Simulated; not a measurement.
# Se2HfOs2, PBE: a self-consistent calculation at fixed positions

Program: an electronic-structure code (development build), plane waves with its own PAW datasets. The cell is a known structure type with other elements put in, then strained and with its atoms displaced. It was generated, and needn't be a real material.

## Input

Lengths are in Å, energies in eV and positions fractional. Keys for the starting density, mixing and convergence are left out.

```yaml
crystal:
  lattice:
    - [0.018011, 3.723183, 0.00249]
    - [3.721733, 0.018011, -0.003057]
    - [1.875136, 1.866309, -6.443908]
  atoms:
    - { symbol: Se, position: [0.350626, 0.265924, 0.324328] }
    - { symbol: Se, position: [0.6794, 0.690438, 0.697309] }
    - { symbol: Hf, position: [0.003766, 0.969962, 0.982859] }
    - { symbol: Os, position: [0.627147, 0.222919, 0.54891] }
    - { symbol: Os, position: [0.211768, 0.761862, 0.524476] }
kpoints:
  mp_grid: { grid: [5, 5, 3], shift: [0.0, 0.0, 0.5] }
magnetization:
  spin_polarized: false
scf:
  occupations: { method: fermi_dirac }
  lower_state_search: "off"
hamiltonian:
  pseudopotentials: { kind: paw }
  xc: pbe
basis:
  ecutwfc: 420
```

## Result

- Free energy: -49416.1109 eV per cell, -9883.2222 eV per atom (its zero depends on the PAW datasets)
- Energy extrapolated to zero smearing: -49416.0528 eV per cell
- Valence electrons: 90
- k-points at the start of the run: 38
- Spin: not polarised

Electrons near each atom are the smooth valence density's integral over a sphere (radii in Å: Se 1.40, Hf 1.40, Os 1.40). The spheres may overlap, only waves up to 11 Å⁻¹ are summed, and the values aren't ionic charges.

| Atom | Electrons |
|---|---|
| Se 1 | 16.68 |
| Se 2 | 17.29 |
| Hf 3 | 23.62 |
| Os 4 | 16.45 |
| Os 5 | 16.58 |

Long-wave Fourier components of the smooth valence density, as its integral over the cell times exp(-iG·r), in electrons:

| h k l | d, Å | Re | Im |
|---|---|---|---|
| 0 0 1 | 6.444 | -15.2 | 9.70 |
| 1 0 0 | 3.578 | 1.90 | -2.13 |
| 0 1 1 | 3.577 | -2.04 | 4.49 |
| 1 0 1 | 3.575 | 8.89 | 5.00 |
| 0 1 0 | 3.574 | 15.8 | 2.90 |
| 0 0 2 | 3.222 | 19.4 | -2.56 |
| 1 0 -1 | 2.815 | 41.2 | 1.17 |
| 0 1 2 | 2.815 | 32.6 | 6.76 |
| 1 0 2 | 2.812 | 34.0 | -1.45 |
| 0 1 -1 | 2.811 | 33.2 | 4.48 |
| 1 1 1 | 2.645 | 19.1 | -1.13 |
| 1 -1 0 | 2.619 | 19.6 | -14.6 |
| 1 1 2 | 2.447 | 27.6 | 6.86 |
| 1 1 0 | 2.447 | 12.5 | 8.91 |

This state isn't known to be the ground state.
